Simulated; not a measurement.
# Sn4Te4Mn2, PBE: a self-consistent calculation at fixed positions

Program: an electronic-structure code (development build), plane waves with its own PAW datasets. The cell is a known structure type with other elements put in, then strained and with its atoms displaced. It was generated, and needn't be a real material.

## Input

Lengths are in Å, energies in eV and positions fractional. Keys for the starting density, mixing and convergence are left out.

```yaml
crystal:
  lattice:
    - [0.024704, 0.008955, 6.429938]
    - [7.180066, 0.003615, 0.027556]
    - [3.581131, 6.892688, -3.191659]
  atoms:
    - { symbol: Sn, position: [0.123977, 0.185679, 0.264204] }
    - { symbol: Sn, position: [0.830062, 0.813966, 0.70782] }
    - { symbol: Sn, position: [0.355399, 0.472911, 0.719854] }
    - { symbol: Sn, position: [0.657884, 0.513547, 0.306869] }
    - { symbol: Te, position: [0.919035, 0.281392, 0.798686] }
    - { symbol: Te, position: [0.119085, 0.725549, 0.201384] }
    - { symbol: Te, position: [0.620372, 0.091675, 0.193642] }
    - { symbol: Te, position: [0.399497, 0.907664, 0.80801] }
    - { symbol: Mn, position: [0.257058, 0.987059, 0.995472] }
    - { symbol: Mn, position: [0.757794, 0.020473, 0.99929] }
kpoints:
  mp_grid: { grid: [3, 3, 3], shift: [0.0, 0.0, 0.5] }
magnetization:
  spin_polarized: false
scf:
  occupations: { method: fermi_dirac }
  lower_state_search: "off"
hamiltonian:
  pseudopotentials: { kind: paw }
  xc: pbe
basis:
  ecutwfc: 420
```

## Result

- Free energy: -59810.8431 eV per cell, -5981.0843 eV per atom (its zero depends on the PAW datasets)
- Energy extrapolated to zero smearing: -59810.6540 eV per cell
- Valence electrons: 150
- k-points at the start of the run: 14
- Spin: not polarised

Electrons near each atom are the smooth valence density's integral over a sphere (radii in Å: Sn 1.40, Te 1.40, Mn 1.40). The spheres may overlap, only waves up to 11 Å⁻¹ are summed, and the values aren't ionic charges.

| Atom | Electrons |
|---|---|
| Sn 1 | 11.97 |
| Sn 2 | 11.94 |
| Sn 3 | 11.95 |
| Sn 4 | 11.94 |
| Te 5 | 14.17 |
| Te 6 | 14.15 |
| Te 7 | 14.18 |
| Te 8 | 14.17 |
| Mn 9 | 14.87 |
| Mn 10 | 14.76 |

Long-wave Fourier components of the smooth valence density, as its integral over the cell times exp(-iG·r), in electrons:

| h k l | d, Å | Re | Im |
|---|---|---|---|
| 0 0 1 | 6.895 | 35.4 | 0.58 |
| 0 1 1 | 6.371 | 31.8 | -3.19 |
| 0 1 0 | 6.366 | 31.3 | -1.49 |
| 1 0 0 | 5.834 | 1.41 | 1.25 |
| 1 0 -1 | 5.821 | -0.92 | -0.93 |
| 1 1 0 | 4.808 | 5.89 | -2.87 |
| 1 -1 -1 | 4.772 | -0.84 | -0.80 |
| 1 1 1 | 3.949 | 9.59 | -6.42 |
| 1 1 -1 | 3.939 | -4.35 | 5.64 |
| 1 -1 0 | 3.926 | -9.31 | 4.71 |
| 1 -1 -2 | 3.921 | -0.29 | -3.89 |
| 0 1 2 | 3.873 | 31.3 | -2.01 |
| 0 1 -1 | 3.870 | 38.4 | -1.38 |
| 1 0 1 | 3.744 | 1.87 | -5.82 |

This state isn't known to be the ground state.
